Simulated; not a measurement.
# P2Se2Sc2, PBE: a self-consistent calculation at fixed positions

Program: an electronic-structure code (development build), plane waves with its own PAW datasets. The cell is a known structure type with other elements put in, then strained and with its atoms displaced. It was generated, and needn't be a real material.

## Input

Lengths are in Å, energies in eV and positions fractional. Keys for the starting density, mixing and convergence are left out.

```yaml
crystal:
  lattice:
    - [3.866824, 0.159518, -0.036086]
    - [0.159518, 3.952557, -0.060642]
    - [-0.074757, -0.125627, 8.159997]
  atoms:
    - { symbol: P, position: [0.002552, 0.974485, 0.991488] }
    - { symbol: P, position: [0.527834, 0.492092, 0.00573] }
    - { symbol: Se, position: [0.525682, 0.038075, 0.641179] }
    - { symbol: Se, position: [0.021953, 0.488166, 0.375966] }
    - { symbol: Sc, position: [0.484291, 0.008139, 0.262514] }
    - { symbol: Sc, position: [0.971698, 0.512599, 0.726346] }
kpoints:
  mp_grid: { grid: [5, 5, 3], shift: [0.5, 0.0, 0.0] }
magnetization:
  spin_polarized: false
scf:
  occupations: { method: cold, width: 0.0849 }
  lower_state_search: "off"
hamiltonian:
  pseudopotentials: { kind: paw }
  xc: pbe
basis:
  ecutwfc: 420
```

## Result

- Free energy: -16727.5892 eV per cell, -2787.9315 eV per atom (its zero depends on the PAW datasets)
- Energy extrapolated to zero smearing: -16727.5904 eV per cell
- Valence electrons: 64
- k-points at the start of the run: 38
- Spin: not polarised

Electrons near each atom are the smooth valence density's integral over a sphere (radii in Å: P 1.39, Se 1.40, Sc 1.40). The spheres may overlap, only waves up to 11 Å⁻¹ are summed, and the values aren't ionic charges.

| Atom | Electrons |
|---|---|
| P 1 | 4.26 |
| P 2 | 4.25 |
| Se 3 | 15.05 |
| Se 4 | 15.03 |
| Sc 5 | 9.40 |
| Sc 6 | 9.44 |

Long-wave Fourier components of the smooth valence density, as its integral over the cell times exp(-iG·r), in electrons:

| h k l | d, Å | Re | Im |
|---|---|---|---|
| 0 0 1 | 8.156 | -13.8 | 1.08 |
| 0 0 2 | 4.078 | -11.9 | -0.70 |
| 0 1 0 | 3.941 | -0.36 | -3.43 |
| 1 0 0 | 3.857 | 0.01 | 1.31 |
| 0 1 -1 | 3.591 | 1.01 | -0.93 |
| 1 0 -1 | 3.509 | 3.19 | 3.59 |
| 0 1 1 | 3.508 | 2.24 | 6.29 |
| 1 0 1 | 3.465 | -6.00 | -3.24 |
| 0 1 -2 | 2.877 | -0.87 | 18.3 |
| 1 1 0 | 2.876 | -29.3 | 3.93 |
| 1 0 -2 | 2.826 | -1.05 | -18.7 |
| 0 1 2 | 2.793 | -3.90 | -16.9 |
| 1 0 2 | 2.779 | 5.93 | 17.4 |
| 1 1 -1 | 2.741 | 19.7 | -2.82 |

This state isn't known to be the ground state.
